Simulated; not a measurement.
# Ca4Te4, a composed functional: a self-consistent calculation at fixed positions

Program: an electronic-structure code (development build), plane waves with its own PAW datasets. The cell is strained, with displaced atoms. It was generated, and needn't be a real material.

## Input

Lengths are in Å, energies in eV and positions fractional. Keys for the starting density, mixing and convergence are left out.

```yaml
crystal:
  lattice:
    - [-6.199537, 3.098647, 3.101649]
    - [3.095753, -3.101754, 6.198375]
    - [3.098763, 3.099345, -0.002709]
  atoms:
    - { symbol: Ca, position: [0.997343, 0.015814, 0.011227] }
    - { symbol: Ca, position: [0.989766, 0.499638, 0.498162] }
    - { symbol: Ca, position: [0.493201, 0.759013, 0.272119] }
    - { symbol: Ca, position: [0.509979, 0.299271, 0.795875] }
    - { symbol: Te, position: [0.269181, 0.366562, 0.133654] }
    - { symbol: Te, position: [0.234538, 0.89165, 0.60686] }
    - { symbol: Te, position: [0.751667, 0.132, 0.365116] }
    - { symbol: Te, position: [0.740057, 0.618114, 0.870963] }
kpoints:
  mp_grid: { grid: [3, 3, 4], shift: [0.0, 0.5, 0.5] }
magnetization:
  spin_polarized: false
scf:
  occupations: { method: fermi_dirac }
  lower_state_search: "off"
hamiltonian:
  pseudopotentials: { kind: paw }
  xc: { exchange: rpw86, correlation: pbe }
basis:
  ecutwfc: 420
```

## Result

- Free energy: -35481.0698 eV per cell, -4435.1337 eV per atom (its zero depends on the PAW datasets)
- Energy extrapolated to zero smearing: -35481.0697 eV per cell
- Valence electrons: 104
- k-points at the start of the run: 18
- Spin: not polarised

Electrons near each atom are the smooth valence density's integral over a sphere (radii in Å: Ca 1.40, Te 1.40). The spheres may overlap, only waves up to 11 Å⁻¹ are summed, and the values aren't ionic charges.

| Atom | Electrons |
|---|---|
| Ca 1 | 8.50 |
| Ca 2 | 8.44 |
| Ca 3 | 8.44 |
| Ca 4 | 8.62 |
| Te 5 | 14.33 |
| Te 6 | 14.27 |
| Te 7 | 14.30 |
| Te 8 | 14.35 |

Long-wave Fourier components of the smooth valence density, as the integral over the cell of the density times exp(-iG·r), in electrons:

| h k l | d, Å | Re | Im |
|---|---|---|---|
| 0 1 0 | 7.475 | -1.51 | -3.08 |
| 1 0 0 | 7.159 | -1.09 | 0.99 |
| 1 -1 0 | 5.688 | 4.66 | -3.09 |
| 1 1 0 | 4.772 | 4.76 | -2.49 |
| 1 0 -1 | 4.191 | -1.68 | 0.77 |
| 0 0 1 | 4.190 | -0.03 | -2.55 |
| 0 1 -1 | 3.739 | -0.24 | -0.38 |
| 0 2 0 | 3.738 | 2.26 | 3.10 |
| 1 -1 -1 | 3.736 | 0.94 | -3.50 |
| 1 1 -1 | 3.581 | -17.9 | 2.41 |
| 2 0 0 | 3.579 | -17.5 | 0.15 |
| 1 -2 0 | 3.578 | -18.4 | 4.75 |
| 0 1 1 | 3.577 | -19.3 | -6.93 |
| 2 -1 0 | 3.472 | -5.11 | -3.96 |

This state isn't known to be the ground state.
